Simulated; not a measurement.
# YbAu4, PBE +U with spin-orbit coupling: a self-consistent calculation at fixed positions

Program: an electronic-structure code (development build), plane waves with its own PAW datasets. The cell matches entry 1510541 of the Crystallography Open Database, at 1.029 times its volume per atom.

## Input

Lengths are in Å, energies in eV and positions fractional. Keys for the starting density, mixing and convergence are left out.

```yaml
crystal:
  lattice:
    - [0.0, 0.0, 4.167222]
    - [3.345487, -3.345487, 2.083611]
    - [3.345487, 3.345487, -2.083611]
  atoms:
    - { symbol: Yb, position: [0.0, 0.0, 0.0] }
    - { symbol: Au, position: [0.4, 0.8, 0.6] }
    - { symbol: Au, position: [0.2, 0.4, 0.8] }
    - { symbol: Au, position: [0.6, 0.2, 0.4] }
    - { symbol: Au, position: [0.8, 0.6, 0.2] }
kpoints:
  mp_grid: { grid: [5, 4, 4], shift: [0.5, 0.0, 0.0] }
magnetization:
  noncollinear: true
  spin_orbit: true
scf:
  occupations: { method: methfessel_paxton, width: 0.1933 }
hamiltonian:
  pseudopotentials: { kind: paw_fr }
  xc: pbe
  hubbard:
    projectors: all-electron-ortho-atomic
    sites: [{ species: Yb, l: f, u_eff: 5.77 }]
basis:
  ecutwfc: 420
```

## Result

- Free energy: -66559.9938 eV per cell, -13311.9988 eV per atom (its zero depends on the PAW datasets)
- Energy extrapolated to zero smearing: -66559.9931 eV per cell
- Valence electrons: 100
- k-points at the start of the run: 42
- Spin: spinor wavefunctions, with every site's spin moment under 0.01 μB

Electrons near each atom are the smooth valence density's integral over a sphere (radii in Å: Yb 1.40, Au 1.40). The spheres may overlap, only waves up to 11 Å⁻¹ are summed, and the values aren't ionic charges.

| Atom | Electrons |
|---|---|
| Yb 1 | 22.28 |
| Au 2 | 17.84 |
| Au 3 | 17.84 |
| Au 4 | 17.84 |
| Au 5 | 17.84 |

Eigenvalues of the Hubbard occupation matrices (spin and orbital together):

- Yb 1 4f: 0.98 0.98 0.99 0.99 0.99 0.99 0.99 0.99 1.00 1.00 1.00 1.00 1.00 1.00

Long-wave Fourier components of the smooth valence density, as its integral over the cell times exp(-iG·r), in electrons:

| h k l | d, Å | Re | Im |
|---|---|---|---|
| 0 1 0 | 4.731 | 4.74 | 0.00 |
| 0 0 1 | 4.731 | 4.74 | 0.00 |
| 1 0 0 | 3.537 | 4.72 | 0.00 |
| 1 0 -1 | 3.537 | 4.72 | 0.00 |
| 1 1 0 | 3.537 | 4.72 | 0.00 |
| 1 1 -1 | 3.537 | 4.72 | 0.00 |
| 0 1 1 | 3.345 | 4.71 | 0.00 |
| 0 1 -1 | 3.345 | 4.71 | 0.00 |
| 1 2 0 | 2.431 | 51.7 | 0.00 |
| 1 2 -1 | 2.431 | 4.96 | 0.00 |
| 1 -1 0 | 2.431 | 4.96 | 0.00 |
| 1 -1 -1 | 2.431 | 51.7 | 0.00 |
| 1 0 1 | 2.431 | 51.7 | 0.00 |
| 1 0 -2 | 2.431 | 4.96 | 0.00 |

This state isn't known to be the ground state.
